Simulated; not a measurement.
# Mn2C2O6, a composed functional: a self-consistent calculation at fixed positions

Program: an electronic-structure code (development build), plane waves with its own PAW datasets. The cell is a slab in vacuum. It was generated, and needn't be a real material.

## Input

Lengths are in Å, energies in eV and positions fractional. Keys for the starting density, mixing and convergence are left out.

```yaml
crystal:
  lattice:
    - [5.8109, 0.0, 0.0]
    - [-0.019694, 4.696188, 0.0]
    - [0.0, 0.0, 19.90753242]
  atoms:
    - { symbol: Mn, position: [0.970801, 0.938475, 0.42697406] }
    - { symbol: Mn, position: [0.472782, 0.437537, 0.42807355] }
    - { symbol: C, position: [0.536026, 0.930229, 0.52269698] }
    - { symbol: C, position: [0.047107, 0.413772, 0.52095524] }
    - { symbol: O, position: [0.573145, 0.204239, 0.52308554] }
    - { symbol: O, position: [0.44928, 0.808099, 0.57302594] }
    - { symbol: O, position: [0.648307, 0.842234, 0.47795331] }
    - { symbol: O, position: [0.051377, 0.170085, 0.52397528] }
    - { symbol: O, position: [0.105727, 0.565886, 0.4731767] }
    - { symbol: O, position: [0.95868, 0.566371, 0.5710528] }
kpoints:
  mp_grid: { grid: [3, 4, 1], shift: [0.0, 0.0, 0.0] }
magnetization:
  spin_polarized: false
scf:
  occupations: { method: fermi_dirac }
  lower_state_search: "off"
hamiltonian:
  pseudopotentials: { kind: paw }
  xc:
    exchange: { pbe: { weight: 1.0, kappa: 0.973, mu: 0.149 } }
    correlation: pbesol
efield:
  axis: 3
  dipole_correction: true
  amplitude: 0.21
basis:
  ecutwfc: 420
```

## Result

- Free energy: -11616.6161 eV per cell, -1161.6616 eV per atom (its zero depends on the PAW datasets)
- Energy extrapolated to zero smearing: -11616.2020 eV per cell
- Valence electrons: 74
- k-points at the start of the run: 7
- Spin: not polarised

Electrons near each atom are the smooth valence density's integral over a sphere (radii in Å: Mn 1.40, C 1.06, O 0.95). The spheres may overlap, only waves up to 11 Å⁻¹ are summed, and the values aren't ionic charges.

| Atom | Electrons |
|---|---|
| Mn 1 | 13.87 |
| Mn 2 | 13.74 |
| C 3 | 6.49 |
| C 4 | 6.65 |
| O 5 | 5.79 |
| O 6 | 5.80 |
| O 7 | 6.06 |
| O 8 | 6.08 |
| O 9 | 5.95 |
| O 10 | 5.67 |

Long-wave Fourier components of the smooth valence density, as the integral over the cell of the density times exp(-iG·r), in electrons:

| h k l | d, Å | Re | Im |
|---|---|---|---|
| 0 0 1 | 19.907 | -68.7 | -6.66 |
| 0 0 2 | 9.954 | 54.2 | 11.3 |
| 0 0 3 | 6.636 | -34.4 | -12.9 |
| 1 0 0 | 5.811 | 1.33 | 1.37 |
| 1 0 1 | 5.578 | -1.06 | -1.70 |
| 1 0 -1 | 5.578 | -1.50 | -1.05 |
| 1 0 2 | 5.018 | 0.76 | 1.96 |
| 1 0 -2 | 5.018 | 1.50 | 0.85 |
| 0 0 4 | 4.977 | 13.9 | 11.3 |
| 0 1 0 | 4.696 | -0.68 | 3.60 |
| 0 1 1 | 4.571 | -0.31 | -3.19 |
| 0 1 -1 | 4.571 | 1.20 | -2.60 |
| 1 0 3 | 4.372 | -0.50 | -2.06 |
| 1 0 -3 | 4.372 | -1.31 | -0.80 |

This state isn't known to be the ground state. Spin polarisation was switched off, and a magnetic state may lie much lower.
